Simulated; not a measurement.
# ZnI2, PBE: a self-consistent calculation at fixed positions

Program: an electronic-structure code (development build), plane waves with its own PAW datasets. The cell is strained, with displaced atoms. It was generated, and needn't be a real material.

## Input

Lengths are in Å, energies in eV and positions fractional. Keys for the starting density, mixing and convergence are left out.

```yaml
crystal:
  lattice:
    - [4.173711, 0.133068, 0.002266]
    - [-1.971615, 3.640606, -0.059393]
    - [0.003486, -0.103521, 6.346794]
  atoms:
    - { symbol: Zn, position: [0.979403, 0.983201, 0.985922] }
    - { symbol: I, position: [0.354331, 0.674442, 0.245579] }
    - { symbol: I, position: [0.699764, 0.356578, 0.746068] }
kpoints:
  mp_grid: { grid: [5, 5, 3], shift: [0.5, 0.5, 0.0] }
magnetization:
  spin_polarized: false
scf:
  occupations: { method: fermi_dirac }
  lower_state_search: "off"
hamiltonian:
  pseudopotentials: { kind: paw }
  xc: pbe
basis:
  ecutwfc: 420
```

## Result

- Free energy: -18346.1359 eV per cell, -6115.3786 eV per atom (its zero depends on the PAW datasets)
- Energy extrapolated to zero smearing: -18346.1358 eV per cell
- Valence electrons: 46
- k-points at the start of the run: 38
- Spin: not polarised

Electrons near each atom are the smooth valence density's integral over a sphere (radii in Å: Zn 1.40, I 1.40). The spheres may overlap, only waves up to 11 Å⁻¹ are summed, and the values aren't ionic charges.

| Atom | Electrons |
|---|---|
| Zn 1 | 10.92 |
| I 2 | 15.08 |
| I 3 | 15.10 |

Long-wave Fourier components of the smooth valence density, as the integral over the cell of the density times exp(-iG·r), in electrons:

| h k l | d, Å | Re | Im |
|---|---|---|---|
| 0 0 1 | 6.344 | 10.8 | 0.93 |
| 1 0 0 | 3.733 | -1.76 | 3.07 |
| 0 1 0 | 3.700 | -3.60 | 2.23 |
| 1 -1 0 | 3.537 | -2.20 | 1.04 |
| 0 1 -1 | 3.242 | -9.35 | 2.41 |
| 1 0 -1 | 3.237 | 27.3 | -3.35 |
| 1 0 1 | 3.198 | -10.3 | 4.61 |
| 0 0 2 | 3.172 | -12.6 | 0.42 |
| 0 1 1 | 3.152 | 26.1 | 0.40 |
| 1 -1 1 | 3.113 | 26.6 | 0.12 |
| 1 -1 -1 | 3.067 | -9.44 | 1.23 |
| 0 1 -2 | 2.447 | 16.2 | -1.85 |
| 1 0 -2 | 2.434 | 14.9 | -2.04 |
| 1 0 2 | 2.401 | 14.4 | 1.35 |

This state isn't known to be the ground state.
